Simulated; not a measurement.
# Si2Se2Zr2, ωPBEh: a self-consistent calculation at fixed positions

Program: an electronic-structure code (development build), plane waves with its own PAW datasets. The cell is strained, with displaced atoms. It was generated, and needn't be a real material.

## Input

Lengths are in Å, energies in eV and positions fractional. Keys for the starting density, mixing and convergence are left out.

```yaml
crystal:
  lattice:
    - [3.734998, -0.083355, 0.009482]
    - [-0.083355, 3.6119, -0.059634]
    - [0.021872, -0.137566, 8.357292]
  atoms:
    - { symbol: Si, position: [0.972595, 0.013424, 0.987475] }
    - { symbol: Si, position: [0.505191, 0.503708, 0.006826] }
    - { symbol: Se, position: [0.506824, 0.015788, 0.633357] }
    - { symbol: Se, position: [0.995522, 0.475257, 0.378831] }
    - { symbol: Zr, position: [0.533842, 0.01353, 0.26249] }
    - { symbol: Zr, position: [0.985744, 0.501805, 0.737319] }
kpoints:
  mp_grid: { grid: [3, 3, 1], shift: [0, 0, 0] }
magnetization:
  spin_polarized: false
scf:
  occupations: { method: fermi_dirac, width: 0.0152 }
hamiltonian:
  pseudopotentials: { kind: paw }
  xc: wpbeh
basis:
  ecutwfc: 420
```

## Result

The hybrid ran on the mesh above. Its free energy and density were then corrected to a 5×5×2 mesh, by adding the change that a PBE run showed between the two meshes.

- Free energy: -20590.2210 eV per cell, -3431.7035 eV per atom (its zero depends on the PAW datasets)
- Valence electrons: 64
- k-points at the start of the run: 5
- Spin: not polarised

Electrons near each atom are the smooth valence density's integral over a sphere (radii in Å: Si 1.40, Se 1.40, Zr 1.40). The spheres may overlap, only waves up to 11 Å⁻¹ are summed, and the values aren't ionic charges.

| Atom | Electrons |
|---|---|
| Si 1 | 3.47 |
| Si 2 | 3.46 |
| Se 3 | 15.25 |
| Se 4 | 15.25 |
| Zr 5 | 10.00 |
| Zr 6 | 10.04 |

Long-wave Fourier components of the smooth valence density, as the integral over the cell of the density times exp(-iG·r), in electrons:

| h k l | d, Å | Re | Im |
|---|---|---|---|
| 0 0 1 | 8.354 | -15.9 | 0.93 |
| 0 0 2 | 4.177 | -12.4 | 0.19 |
| 1 0 0 | 3.732 | 0.13 | 3.50 |
| 0 1 0 | 3.608 | 0.04 | -3.73 |
| 1 0 1 | 3.413 | -0.02 | -3.85 |
| 1 0 -1 | 3.402 | -1.34 | 3.05 |
| 0 1 -1 | 3.352 | 1.60 | -1.56 |
| 0 1 1 | 3.273 | -0.44 | 5.74 |
| 1 0 2 | 2.789 | 1.50 | 17.9 |
| 0 0 3 | 2.785 | 19.0 | -1.67 |
| 1 0 -2 | 2.777 | 1.41 | -20.8 |
| 0 1 -2 | 2.776 | -2.24 | 19.1 |
| 0 1 2 | 2.687 | -0.85 | -17.9 |
| 1 -1 0 | 2.655 | -28.5 | 1.02 |

This state isn't known to be the ground state.
